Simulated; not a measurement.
# YPt2Si2, r2SCANh: a self-consistent calculation at fixed positions

Program: an electronic-structure code (development build), plane waves with its own PAW datasets. The cell is a known structure type with other elements put in, then strained and with its atoms displaced. It was generated, and needn't be a real material.

## Input

Lengths are in Å, energies in eV and positions fractional. Keys for the starting density, mixing and convergence are left out.

```yaml
crystal:
  lattice:
    - [0.091687, 4.150663, -0.019249]
    - [4.312997, 0.091687, -0.01532]
    - [2.220293, 2.143729, -4.643969]
  atoms:
    - { symbol: "Y", position: [0.990802, 0.006586, 0.993486] }
    - { symbol: Pt, position: [0.776705, 0.262357, 0.495521] }
    - { symbol: Pt, position: [0.248232, 0.722983, 0.501712] }
    - { symbol: Si, position: [0.371487, 0.387491, 0.257713] }
    - { symbol: Si, position: [0.617899, 0.597524, 0.762907] }
kpoints:
  mp_grid: { grid: [3, 3, 3], shift: [0, 0, 0] }
magnetization:
  spin_polarized: false
scf:
  occupations: { method: fermi_dirac }
hamiltonian:
  pseudopotentials: { kind: paw }
  xc: r2scanh
basis:
  ecutwfc: 500
```

## Result

The hybrid ran on the mesh above. Its free energy and density were then corrected to a 5×5×4 mesh, by adding the change that an r2SCAN run showed between the two meshes.

- Free energy: -30213.4442 eV per cell, -6042.6888 eV per atom (its zero depends on the PAW datasets)
- Valence electrons: 55
- k-points at the start of the run: 14
- Spin: not polarised

Electrons near each atom are the smooth valence density's integral over a sphere (radii in Å: Y 1.40, Pt 1.40, Si 1.40). The spheres may overlap, only waves up to 11 Å⁻¹ are summed, and the values aren't ionic charges.

| Atom | Electrons |
|---|---|
| Y 1 | 8.84 |
| Pt 2 | 17.43 |
| Pt 3 | 17.42 |
| Si 4 | 4.18 |
| Si 5 | 3.95 |

Long-wave Fourier components of the smooth valence density, as the integral over the cell of the density times exp(-iG·r), in electrons:

| h k l | d, Å | Re | Im |
|---|---|---|---|
| 0 0 1 | 4.626 | -21.0 | 0.05 |
| 0 1 1 | 3.917 | 7.15 | 0.19 |
| 0 1 0 | 3.896 | 0.44 | -0.58 |
| 1 0 1 | 3.798 | 2.13 | 0.87 |
| 1 0 0 | 3.772 | 6.29 | 0.12 |
| 1 1 1 | 3.055 | -14.2 | 0.87 |
| 1 -1 0 | 2.926 | -14.2 | 3.17 |
| 1 1 2 | 2.564 | 22.3 | 0.14 |
| 1 1 0 | 2.536 | 22.1 | -0.50 |
| 0 1 2 | 2.517 | 3.41 | 0.00 |
| 0 1 -1 | 2.500 | 7.19 | -0.18 |
| 1 0 2 | 2.486 | 5.54 | 0.45 |
| 1 -1 1 | 2.475 | 21.6 | -1.52 |
| 1 -1 -1 | 2.471 | 21.4 | -2.14 |

This state isn't known to be the ground state.
